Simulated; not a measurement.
# ReK2Br6Cl, r2SCAN: a self-consistent calculation at fixed positions

Program: an electronic-structure code (development build), plane waves with its own PAW datasets. The cell is a crystal's, with a point defect. It was generated, and needn't be a real material.

## Input

Lengths are in Å, energies in eV and positions fractional. Keys for the starting density, mixing and convergence are left out.

```yaml
crystal:
  lattice:
    - [-0.06386, 5.390832, 5.411286]
    - [5.410972, -0.046459, 5.393885]
    - [5.395716, 5.358175, -0.031202]
  atoms:
    - { symbol: Re, position: [0.005299, 0.995837, 0.00057] }
    - { symbol: K, position: [0.228672, 0.255608, 0.254887] }
    - { symbol: K, position: [0.737024, 0.738068, 0.751485] }
    - { symbol: Br, position: [0.785504, 0.229562, 0.226181] }
    - { symbol: Br, position: [0.260887, 0.750973, 0.220391] }
    - { symbol: Br, position: [0.24453, 0.742327, 0.74907] }
    - { symbol: Br, position: [0.772268, 0.208021, 0.759146] }
    - { symbol: Br, position: [0.24921, 0.241436, 0.738436] }
    - { symbol: Br, position: [0.784326, 0.755595, 0.224967] }
    - { symbol: Cl, position: [0.513274, 0.5506, 0.448986] }
kpoints:
  mp_grid: { grid: [3, 3, 3], shift: [0.0, 0.0, 0.0] }
magnetization:
  spin_polarized: false
scf:
  occupations: { method: fermi_dirac }
  lower_state_search: "off"
hamiltonian:
  pseudopotentials: { kind: paw }
  xc: r2scan
basis:
  ecutwfc: 500
```

## Result

- Free energy: -31813.7203 eV per cell, -3181.3720 eV per atom (its zero depends on the PAW datasets)
- Energy extrapolated to zero smearing: -31813.5291 eV per cell
- Valence electrons: 82
- k-points at the start of the run: 14
- Spin: not polarised

Electrons near each atom are the smooth valence density's integral over a sphere (radii in Å: Re 1.40, K 1.40, Br 1.40, Cl 1.28). The spheres may overlap, only waves up to 11 Å⁻¹ are summed, and the values aren't ionic charges.

| Atom | Electrons |
|---|---|
| Re 1 | 13.29 |
| K 2 | 7.77 |
| K 3 | 7.77 |
| Br 4 | 6.11 |
| Br 5 | 6.10 |
| Br 6 | 6.06 |
| Br 7 | 6.08 |
| Br 8 | 6.06 |
| Br 9 | 6.14 |
| Cl 10 | 6.22 |

Long-wave Fourier components of the smooth valence density, as its integral over the cell times exp(-iG·r), in electrons:

| h k l | d, Å | Re | Im |
|---|---|---|---|
| 1 0 0 | 6.299 | 10.3 | -0.30 |
| 0 1 0 | 6.272 | 8.67 | 2.45 |
| 0 0 1 | 6.248 | 9.53 | -1.58 |
| 1 1 1 | 6.200 | 8.63 | 0.50 |
| 0 1 1 | 5.435 | 14.3 | 1.98 |
| 1 1 0 | 5.418 | 14.1 | -2.89 |
| 1 0 1 | 5.397 | 14.3 | -0.04 |
| 1 -1 0 | 3.858 | 18.8 | 3.93 |
| 1 0 -1 | 3.854 | 18.4 | 1.24 |
| 0 1 -1 | 3.829 | 17.8 | -1.48 |
| 1 2 1 | 3.820 | 17.8 | 0.14 |
| 2 1 1 | 3.819 | 18.2 | 2.01 |
| 1 1 2 | 3.802 | 18.3 | 0.61 |
| 1 -1 -1 | 3.295 | 3.34 | -0.03 |

This state isn't known to be the ground state.
